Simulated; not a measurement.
# Si3O6, PBE: a self-consistent calculation at fixed positions

Program: an electronic-structure code (development build), plane waves with its own PAW datasets. The cell matches entry 5000035 of the Crystallography Open Database, at 1.000 times its volume per atom.

## Input

Lengths are in Å, energies in eV and positions fractional. Keys for the starting density, mixing and convergence are left out.

```yaml
crystal:
  lattice:
    - [2.455944, 4.253824, 0.0]
    - [-2.455954, 4.253824, 0.0]
    - [0.0, 0.0, 5.403309]
  atoms:
    - { symbol: Si, position: [0.4701, 0.5299, 0.6667] }
    - { symbol: Si, position: [0.0, 0.4701, 0.33337] }
    - { symbol: Si, position: [0.5299, 0.0, 3.0e-05] }
    - { symbol: O, position: [0.4139, 0.8535, 0.7856] }
    - { symbol: O, position: [0.7326, 0.4139, 0.45227] }
    - { symbol: O, position: [0.8535, 0.7326, 0.11893] }
    - { symbol: O, position: [0.2674, 0.1465, 0.2144] }
    - { symbol: O, position: [0.1465, 0.5861, 0.54773] }
    - { symbol: O, position: [0.5861, 0.2674, 0.88107] }
kpoints:
  mp_grid: { grid: [4, 4, 4], shift: [0.0, 0.0, 0.5] }
magnetization:
  spin_polarized: false
scf:
  occupations: { method: gaussian, width: 0.0119 }
  lower_state_search: "off"
hamiltonian:
  pseudopotentials: { kind: paw }
  xc: pbe
basis:
  ecutwfc: 420
```

## Result

- Free energy: -5322.1069 eV per cell, -591.3452 eV per atom (its zero depends on the PAW datasets)
- Energy extrapolated to zero smearing: -5322.1069 eV per cell
- Valence electrons: 48
- k-points at the start of the run: 12
- Spin: not polarised

Electrons near each atom are the smooth valence density's integral over a sphere (radii in Å: Si 1.40, O 0.95). The spheres may overlap, only waves up to 11 Å⁻¹ are summed, and the values aren't ionic charges.

| Atom | Electrons |
|---|---|
| Si 1 | 7.50 |
| Si 2 | 7.50 |
| Si 3 | 7.50 |
| O 4 | 6.00 |
| O 5 | 6.00 |
| O 6 | 6.00 |
| O 7 | 6.00 |
| O 8 | 6.00 |
| O 9 | 6.00 |

Long-wave Fourier components of the smooth valence density, as its integral over the cell times exp(-iG·r), in electrons:

| h k l | d, Å | Re | Im |
|---|---|---|---|
| 1 0 0 | 4.254 | -5.52 | 0.00 |
| 0 1 0 | 4.254 | -5.52 | 0.00 |
| 1 1 0 | 4.254 | -5.52 | 0.00 |
| 0 1 1 | 3.342 | 7.93 | 0.00 |
| 0 1 -1 | 3.342 | 13.5 | 0.00 |
| 1 0 1 | 3.342 | -3.97 | -6.87 |
| 1 0 -1 | 3.342 | -6.77 | 11.7 |
| 1 1 1 | 3.342 | -6.77 | 11.7 |
| 1 1 -1 | 3.342 | -3.96 | -6.87 |
| 1 -1 0 | 2.456 | -5.17 | -9.29 |
| 1 2 0 | 2.456 | -5.17 | -9.29 |
| 2 1 0 | 2.456 | -5.17 | 9.29 |
| 0 1 2 | 2.281 | -1.79 | 0.00 |
| 0 1 -2 | 2.281 | -15.5 | 0.00 |

This state isn't known to be the ground state.
